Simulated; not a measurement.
# Cl11Ir4Br, PBE: a self-consistent calculation at fixed positions

Program: an electronic-structure code (development build), plane waves with its own PAW datasets. The cell is a crystal's, with a point defect. It was generated, and needn't be a real material.

## Input

Lengths are in Å, energies in eV and positions fractional. Keys for the starting density, mixing and convergence are left out.

```yaml
crystal:
  lattice:
    - [-3.618434, 5.061563, 0.106526]
    - [3.430594, 0.093005, 10.889025]
    - [3.582899, 5.036387, -0.007019]
  atoms:
    - { symbol: Cl, position: [0.275608, 0.074168, 0.455682] }
    - { symbol: Cl, position: [0.786809, 0.074049, 0.979192] }
    - { symbol: Cl, position: [0.974128, 0.419029, 0.802306] }
    - { symbol: Cl, position: [0.448133, 0.425388, 0.273263] }
    - { symbol: Cl, position: [0.71787, 0.925018, 0.551901] }
    - { symbol: Cl, position: [0.192645, 0.921491, 0.016085] }
    - { symbol: Cl, position: [0.02621, 0.576416, 0.185027] }
    - { symbol: Cl, position: [0.558848, 0.576551, 0.713176] }
    - { symbol: Ir, position: [0.046637, 0.08157, 0.21189] }
    - { symbol: Ir, position: [0.195735, 0.413649, 0.047336] }
    - { symbol: Ir, position: [0.96596, 0.920496, 0.792656] }
    - { symbol: Ir, position: [0.79306, 0.583446, 0.953007] }
    - { symbol: Br, position: [0.352016, 0.245285, 0.905898] }
    - { symbol: Cl, position: [0.909572, 0.247373, 0.341451] }
    - { symbol: Cl, position: [0.651956, 0.74585, 0.100968] }
    - { symbol: Cl, position: [0.09896, 0.751521, 0.662088] }
kpoints:
  mp_grid: { grid: [3, 2, 3], shift: [0.0, 0.5, 0.0] }
magnetization:
  spin_polarized: false
scf:
  occupations: { method: fermi_dirac }
  lower_state_search: "off"
hamiltonian:
  pseudopotentials: { kind: paw }
  xc: pbe
basis:
  ecutwfc: 420
```

## Result

- Free energy: -62405.3087 eV per cell, -3900.3318 eV per atom (its zero depends on the PAW datasets)
- Energy extrapolated to zero smearing: -62405.3063 eV per cell
- Valence electrons: 152
- k-points at the start of the run: 9
- Spin: not polarised

Electrons near each atom are the smooth valence density's integral over a sphere (radii in Å: Cl 1.28, Ir 1.40, Br 1.40). The spheres may overlap, only waves up to 11 Å⁻¹ are summed, and the values aren't ionic charges.

| Atom | Electrons |
|---|---|
| Cl 1 | 6.20 |
| Cl 2 | 6.17 |
| Cl 3 | 6.22 |
| Cl 4 | 6.17 |
| Cl 5 | 6.17 |
| Cl 6 | 6.27 |
| Cl 7 | 6.26 |
| Cl 8 | 6.16 |
| Ir 9 | 15.86 |
| Ir 10 | 15.88 |
| Ir 11 | 15.86 |
| Ir 12 | 15.84 |
| Br 13 | 6.18 |
| Cl 14 | 6.25 |
| Cl 15 | 6.19 |
| Cl 16 | 6.22 |

Long-wave Fourier components of the smooth valence density, as its integral over the cell times exp(-iG·r), in electrons:

| h k l | d, Å | Re | Im |
|---|---|---|---|
| 0 1 0 | 10.940 | 0.76 | -0.20 |
| 1 0 0 | 5.731 | 41.2 | -0.29 |
| 0 0 1 | 5.665 | 39.9 | 0.05 |
| 1 -1 0 | 5.627 | 38.5 | -0.72 |
| 0 1 1 | 5.626 | -40.6 | 0.78 |
| 0 2 0 | 5.470 | 32.3 | -0.31 |
| 1 0 1 | 5.048 | 1.57 | 0.56 |
| 1 1 0 | 4.662 | -2.82 | -2.16 |
| 1 1 1 | 4.618 | -27.5 | 1.41 |
| 0 1 -1 | 4.592 | 2.98 | -0.21 |
| 1 -1 1 | 4.550 | 27.1 | -1.72 |
| 0 2 1 | 4.529 | -2.27 | 1.02 |
| 1 -2 0 | 4.497 | -2.67 | -1.47 |
| 1 2 1 | 3.746 | 0.66 | 2.26 |

This state isn't known to be the ground state.
